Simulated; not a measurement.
# Cl12Ir4, a composed functional: a self-consistent calculation at fixed positions

Program: an electronic-structure code (development build), plane waves with its own PAW datasets. The cell is disordered. It was generated, and needn't be a real material.

## Input

Lengths are in Å, energies in eV and positions fractional. Keys for the starting density, mixing and convergence are left out.

```yaml
crystal:
  lattice:
    - [7.886914, -0.665022, -0.01194]
    - [-0.472683, 6.087045, 0.669285]
    - [-0.357645, -1.72077, 7.680687]
  atoms:
    - { symbol: Cl, position: [0.012155, 0.167837, 0.180695] }
    - { symbol: Cl, position: [0.593543, 0.460494, 0.223788] }
    - { symbol: Cl, position: [0.923051, 0.56692, 0.124351] }
    - { symbol: Cl, position: [0.198076, 0.663189, 0.775674] }
    - { symbol: Cl, position: [0.934282, 0.871492, 0.893834] }
    - { symbol: Cl, position: [0.730943, 0.90746, 0.615051] }
    - { symbol: Cl, position: [0.320492, 0.640941, 0.413184] }
    - { symbol: Cl, position: [0.251387, 0.488353, 0.074739] }
    - { symbol: Ir, position: [0.564886, 0.638874, 0.881997] }
    - { symbol: Ir, position: [0.652962, 0.962972, 0.247385] }
    - { symbol: Ir, position: [0.050598, 0.231778, 0.565517] }
    - { symbol: Ir, position: [0.47166, 0.26319, 0.543895] }
    - { symbol: Cl, position: [0.260507, 0.112561, 0.85831] }
    - { symbol: Cl, position: [0.996641, 0.736082, 0.459297] }
    - { symbol: Cl, position: [0.793927, 0.288905, 0.838067] }
    - { symbol: Cl, position: [0.276796, 0.934454, 0.161906] }
kpoints:
  mp_grid: { grid: [3, 3, 3], shift: [0.0, 0.5, 0.5] }
magnetization:
  spin_polarized: false
scf:
  occupations: { method: fermi_dirac }
  lower_state_search: "off"
hamiltonian:
  pseudopotentials: { kind: paw }
  xc: { exchange: { rpbe: 0.46, rpw86: 0.54 }, correlation: lda }
basis:
  ecutwfc: 420
```

## Result

- Free energy: -61565.8516 eV per cell, -3847.8657 eV per atom (its zero depends on the PAW datasets)
- Energy extrapolated to zero smearing: -61565.2796 eV per cell
- Valence electrons: 152
- k-points at the start of the run: 14
- Spin: not polarised

Electrons near each atom are the smooth valence density's integral over a sphere (radii in Å: Cl 1.28, Ir 1.40). The spheres may overlap, only waves up to 11 Å⁻¹ are summed, and the values aren't ionic charges.

| Atom | Electrons |
|---|---|
| Cl 1 | 6.04 |
| Cl 2 | 6.04 |
| Cl 3 | 6.02 |
| Cl 4 | 6.03 |
| Cl 5 | 6.07 |
| Cl 6 | 6.04 |
| Cl 7 | 6.03 |
| Cl 8 | 6.03 |
| Ir 9 | 15.22 |
| Ir 10 | 15.22 |
| Ir 11 | 15.20 |
| Ir 12 | 15.22 |
| Cl 13 | 6.03 |
| Cl 14 | 6.04 |
| Cl 15 | 6.04 |
| Cl 16 | 6.06 |

Long-wave Fourier components of the smooth valence density, as its integral over the cell times exp(-iG·r), in electrons:

| h k l | d, Å | Re | Im |
|---|---|---|---|
| 0 0 1 | 7.826 | -3.33 | 0.50 |
| 1 0 0 | 7.804 | -6.20 | 1.70 |
| 0 1 0 | 6.024 | 1.38 | -3.34 |
| 1 0 -1 | 5.659 | -6.82 | 2.22 |
| 1 0 1 | 5.402 | 2.81 | 8.52 |
| 1 -1 0 | 5.199 | 14.7 | 14.5 |
| 0 1 -1 | 5.057 | -12.3 | 29.3 |
| 0 1 1 | 4.533 | -2.78 | 12.6 |
| 1 -1 1 | 4.470 | 5.30 | 13.1 |
| 1 1 0 | 4.430 | -0.12 | 2.58 |
| 1 -1 -1 | 4.204 | -2.75 | -12.4 |
| 1 1 -1 | 4.049 | -2.80 | -24.5 |
| 0 0 2 | 3.913 | 1.25 | -4.61 |
| 2 0 0 | 3.902 | 13.3 | -16.3 |

This state isn't known to be the ground state.
